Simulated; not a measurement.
# IrEu2O2, r2SCAN with spin-orbit coupling: a self-consistent calculation at fixed positions

Program: an electronic-structure code (development build), plane waves with its own PAW datasets. The cell is a known structure type with other elements put in, then strained and with its atoms displaced. It was generated, and needn't be a real material.

## Input

Lengths are in Å, energies in eV and positions fractional. Keys for the starting density, mixing and convergence are left out.

```yaml
crystal:
  lattice:
    - [-0.001884, 3.525927, -0.011315]
    - [4.724535, -0.002538, 0.006747]
    - [2.353191, 1.780069, -5.676034]
  atoms:
    - { symbol: Ir, position: [0.02826, 0.504209, 0.010168], spin: 1, spin_axis: [-0.72303, 0.22201, -0.65417] }
    - { symbol: Eu, position: [0.323778, 0.827539, 0.370845], spin: 7, spin_axis: [-0.72303, 0.22201, -0.65417] }
    - { symbol: Eu, position: [0.680063, 0.178778, 0.598385], spin: 7, spin_axis: [-0.72303, 0.22201, -0.65417] }
    - { symbol: O, position: [0.346589, 0.419654, 0.2735] }
    - { symbol: O, position: [0.649215, 0.632214, 0.705223] }
kpoints:
  mp_grid: { grid: [5, 4, 3], shift: [0.5, 0.5, 0.5] }
magnetization:
  noncollinear: true
  spin_orbit: true
scf:
  occupations: { method: methfessel_paxton, width: 0.2068 }
hamiltonian:
  pseudopotentials: { kind: paw_fr }
  xc: r2scan
basis:
  ecutwfc: 500
```

## Result

- Free energy: -30585.6669 eV per cell, -6117.1334 eV per atom (its zero depends on the PAW datasets)
- Energy extrapolated to zero smearing: -30585.6726 eV per cell
- Valence electrons: 63
- k-points at the start of the run: 60
- Spin: spinor wavefunctions
- Total spin moment of the cell: about (-10.8, 3.3, -9.8) μB

Electrons near each atom are the smooth valence density's integral over a sphere (radii in Å: Ir 1.40, Eu 1.40, O 0.95). The spheres may overlap, only waves up to 11 Å⁻¹ are summed, and the values aren't ionic charges. The spin moments are the program's own, under a smooth weight round each atom that overlaps its neighbours', so an atom can show some of a neighbour's spin and they needn't add up to the total.

| Atom | Electrons | Spin moment (x, y, z), μB |
|---|---|---|
| Ir 1 | 15.56 | -0.35, 0.11, -0.32 |
| Eu 2 | 14.97 | -4.68, 1.44, -4.24 |
| Eu 3 | 14.94 | -4.70, 1.44, -4.25 |
| O 4 | 5.66 | -0.11, 0.03, -0.10 |
| O 5 | 5.61 | -0.08, 0.03, -0.07 |

Long-wave Fourier components of the smooth valence density, as its integral over the cell times exp(-iG·r), in electrons:

| h k l | d, Å | Re | Im |
|---|---|---|---|
| 0 0 1 | 5.674 | -8.99 | -3.14 |
| 0 1 0 | 4.366 | -9.83 | 1.48 |
| 0 1 1 | 4.357 | -11.5 | 2.05 |
| 1 0 1 | 3.373 | -1.08 | -3.69 |
| 1 0 0 | 3.361 | -3.90 | -1.88 |
| 0 1 -1 | 2.957 | -20.7 | 0.13 |
| 0 1 2 | 2.949 | -16.5 | -1.45 |
| 0 0 2 | 2.837 | 4.25 | -1.78 |
| 1 -1 0 | 2.827 | -19.6 | 2.72 |
| 1 1 1 | 2.824 | -18.6 | 0.60 |
| 1 0 2 | 2.587 | 29.0 | 0.93 |
| 1 0 -1 | 2.571 | 31.3 | -3.00 |
| 1 -1 1 | 2.537 | 4.74 | 3.22 |
| 1 1 2 | 2.532 | 3.43 | 5.08 |

This state isn't known to be the ground state.
